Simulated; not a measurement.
# Cs2BiBr, a composed functional: a self-consistent calculation at fixed positions

Program: an electronic-structure code (development build), plane waves with its own PAW datasets. The cell is a known structure type with other elements put in, then strained and with its atoms displaced. It was generated, and needn't be a real material.

## Input

Lengths are in Å, energies in eV and positions fractional. Keys for the starting density, mixing and convergence are left out.

```yaml
crystal:
  lattice:
    - [0.046575, 4.387623, 4.442039]
    - [4.434501, 0.023296, 4.465317]
    - [4.383605, 4.360006, 0.074192]
  atoms:
    - { symbol: Cs, position: [0.278456, 0.21723, 0.245836] }
    - { symbol: Cs, position: [0.50311, 0.48971, 0.481869] }
    - { symbol: Bi, position: [0.966288, 0.012471, 0.012168] }
    - { symbol: Br, position: [0.708612, 0.785981, 0.764679] }
kpoints:
  mp_grid: { grid: [4, 4, 4], shift: [0.0, 0.5, 0.5] }
magnetization:
  spin_polarized: false
scf:
  occupations: { method: fermi_dirac, width: 0.0792 }
  lower_state_search: "off"
hamiltonian:
  pseudopotentials: { kind: paw }
  xc: { exchange: { slater: 0.23, b88: 0.77 }, correlation: pbe }
basis:
  ecutwfc: 420
```

## Result

- Free energy: -26372.7009 eV per cell, -6593.1752 eV per atom (its zero depends on the PAW datasets)
- Energy extrapolated to zero smearing: -26372.6229 eV per cell
- Valence electrons: 40
- k-points at the start of the run: 32
- Spin: not polarised

Electrons near each atom are the smooth valence density's integral over a sphere (radii in Å: Cs 1.40, Bi 1.40, Br 1.40). The spheres may overlap, only waves up to 11 Å⁻¹ are summed, and the values aren't ionic charges.

| Atom | Electrons |
|---|---|
| Cs 1 | 6.70 |
| Cs 2 | 6.69 |
| Bi 3 | 12.79 |
| Br 4 | 5.97 |

Long-wave Fourier components of the smooth valence density, as its integral over the cell times exp(-iG·r), in electrons:

| h k l | d, Å | Re | Im |
|---|---|---|---|
| 1 1 1 | 5.122 | 5.42 | 0.30 |
| 0 1 0 | 5.086 | 8.30 | -1.86 |
| 1 0 0 | 5.051 | 3.32 | 1.98 |
| 0 0 1 | 5.008 | 6.59 | -2.10 |
| 1 1 0 | 4.415 | 6.05 | 1.38 |
| 0 1 1 | 4.385 | 6.29 | -0.45 |
| 1 0 1 | 4.362 | 6.11 | 1.93 |
| 1 2 1 | 3.146 | 17.5 | 0.50 |
| 2 1 1 | 3.121 | 17.3 | 2.86 |
| 1 -1 0 | 3.094 | 16.5 | 2.29 |
| 1 1 2 | 3.091 | 17.3 | 0.48 |
| 0 1 -1 | 3.085 | 17.2 | -0.01 |
| 1 0 -1 | 3.078 | 16.7 | 2.29 |
| 2 2 1 | 2.683 | 4.73 | 0.77 |

This state isn't known to be the ground state.
